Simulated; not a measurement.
# La2Pd2K2O6, PBE: a self-consistent calculation at fixed positions

Program: an electronic-structure code (development build), plane waves with its own PAW datasets. The cell is strained, with displaced atoms. It was generated, and needn't be a real material.

## Input

Lengths are in Å, energies in eV and positions fractional. Keys for the starting density, mixing and convergence are left out.

```yaml
crystal:
  lattice:
    - [0.004144, 3.902538, 0.000657]
    - [6.566812, -1.944288, -0.013564]
    - [1.978368, 0.000906, -6.995451]
  atoms:
    - { symbol: La, position: [0.63614, 0.285923, 0.913359] }
    - { symbol: La, position: [0.368248, 0.712504, 0.067422] }
    - { symbol: Pd, position: [0.009773, 0.020779, 0.234625] }
    - { symbol: Pd, position: [0.97519, 0.007643, 0.757354] }
    - { symbol: K, position: [0.354704, 0.710667, 0.562546] }
    - { symbol: K, position: [0.690539, 0.300472, 0.424781] }
    - { symbol: O, position: [0.841837, 0.65986, 0.838729] }
    - { symbol: O, position: [0.154705, 0.320356, 0.134725] }
    - { symbol: O, position: [0.471462, 0.998604, 0.792047] }
    - { symbol: O, position: [0.549003, 0.028965, 0.222754] }
    - { symbol: O, position: [0.15583, 0.32575, 0.712459] }
    - { symbol: O, position: [0.843608, 0.68398, 0.294665] }
kpoints:
  mp_grid: { grid: [5, 3, 3], shift: [0.5, 0.0, 0.0] }
magnetization:
  spin_polarized: false
scf:
  occupations: { method: gaussian, width: 0.0125 }
  lower_state_search: "off"
hamiltonian:
  pseudopotentials: { kind: paw }
  xc: pbe
basis:
  ecutwfc: 420
```

## Result

- Free energy: -32933.2252 eV per cell, -2744.4354 eV per atom (its zero depends on the PAW datasets)
- Energy extrapolated to zero smearing: -32933.2252 eV per cell
- Valence electrons: 112
- k-points at the start of the run: 23
- Spin: not polarised

Electrons near each atom are the smooth valence density's integral over a sphere (radii in Å: La 1.40, Pd 1.40, K 1.40, O 0.95). The spheres may overlap, only waves up to 11 Å⁻¹ are summed, and the values aren't ionic charges.

| Atom | Electrons |
|---|---|
| La 1 | 8.44 |
| La 2 | 8.27 |
| Pd 3 | 17.99 |
| Pd 4 | 17.68 |
| K 5 | 7.95 |
| K 6 | 7.96 |
| O 7 | 5.61 |
| O 8 | 5.70 |
| O 9 | 5.80 |
| O 10 | 5.80 |
| O 11 | 5.66 |
| O 12 | 5.61 |

Long-wave Fourier components of the smooth valence density, as its integral over the cell times exp(-iG·r), in electrons:

| h k l | d, Å | Re | Im |
|---|---|---|---|
| 0 0 1 | 6.992 | 10.1 | 0.94 |
| 0 1 0 | 6.317 | 24.7 | -3.90 |
| 0 1 1 | 5.496 | 4.05 | -2.30 |
| 0 1 -1 | 4.155 | 2.90 | -0.73 |
| 1 0 0 | 3.731 | 14.8 | 2.99 |
| 1 -1 0 | 3.727 | 11.6 | 4.27 |
| 0 0 2 | 3.496 | -32.2 | 0.82 |
| 0 1 2 | 3.491 | -28.7 | 2.23 |
| 1 0 1 | 3.408 | 2.39 | -1.85 |
| 1 -1 -1 | 3.405 | 4.37 | 0.20 |
| 0 2 1 | 3.230 | -0.68 | 0.21 |
| 1 0 -1 | 3.187 | -0.68 | -0.72 |
| 1 -1 1 | 3.183 | 2.04 | -0.07 |
| 0 2 0 | 3.159 | 4.78 | -5.53 |

This state isn't known to be the ground state.
